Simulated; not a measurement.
# La2Co2AlC, PBE: a self-consistent calculation at fixed positions

Program: an electronic-structure code (development build), plane waves with its own PAW datasets. The cell matches entry 7713548 of the Crystallography Open Database, at 1.033 times its volume per atom.

## Input

Lengths are in Å, energies in eV and positions fractional. Keys for the starting density, mixing and convergence are left out.

```yaml
crystal:
  lattice:
    - [-2.114811, 3.091321, 4.594954]
    - [4.229622, 0.0, 0.0]
    - [2.114811, 3.091321, -4.594954]
  atoms:
    - { symbol: La, position: [0.18923, 0.68923, 0.81077] }
    - { symbol: La, position: [0.81077, 0.31077, 0.18923] }
    - { symbol: Co, position: [0.29332, 0.0, 0.29332] }
    - { symbol: Co, position: [0.70668, 0.0, 0.70668] }
    - { symbol: Al, position: [0.5, 0.5, 0.5] }
    - { symbol: C, position: [0.0, 0.0, 0.0] }
kpoints:
  mp_grid: { grid: [4, 5, 4], shift: [0.5, 0.0, 0.5] }
magnetization:
  spin_polarized: false
scf:
  occupations: { method: fermi_dirac }
  lower_state_search: "off"
hamiltonian:
  pseudopotentials: { kind: paw }
  xc: pbe
basis:
  ecutwfc: 420
```

## Result

- Free energy: -23543.0429 eV per cell, -3923.8405 eV per atom (its zero depends on the PAW datasets)
- Energy extrapolated to zero smearing: -23542.9714 eV per cell
- Valence electrons: 63
- k-points at the start of the run: 26
- Spin: not polarised

Electrons near each atom are the smooth valence density's integral over a sphere (radii in Å: La 1.40, Co 1.39, Al 1.40, C 1.06). The spheres may overlap, only waves up to 11 Å⁻¹ are summed, and the values aren't ionic charges.

| Atom | Electrons |
|---|---|
| La 1 | 8.22 |
| La 2 | 8.22 |
| Co 3 | 17.08 |
| Co 4 | 17.08 |
| Al 5 | 2.26 |
| C 6 | 3.87 |

Long-wave Fourier components of the smooth valence density, as its integral over the cell times exp(-iG·r), in electrons:

| h k l | d, Å | Re | Im |
|---|---|---|---|
| 0 0 1 | 5.130 | -1.05 | 0.00 |
| 1 0 0 | 5.130 | -1.05 | 0.00 |
| 1 0 -1 | 4.595 | 24.8 | 0.00 |
| 0 1 0 | 3.842 | 25.7 | 0.00 |
| 1 -1 -1 | 3.842 | 25.7 | 0.00 |
| 0 1 1 | 3.491 | -13.8 | 0.00 |
| 1 -1 0 | 3.491 | -13.8 | 0.00 |
| 1 0 1 | 3.091 | -10.5 | 0.00 |
| 0 1 -1 | 2.780 | 1.06 | 0.00 |
| 1 -1 -2 | 2.780 | 1.07 | 0.00 |
| 2 -1 -1 | 2.780 | 1.07 | 0.00 |
| 1 1 0 | 2.780 | 1.06 | 0.00 |
| 1 0 -2 | 2.745 | -10.8 | 0.00 |
| 2 0 -1 | 2.745 | -10.8 | 0.00 |

This state isn't known to be the ground state.
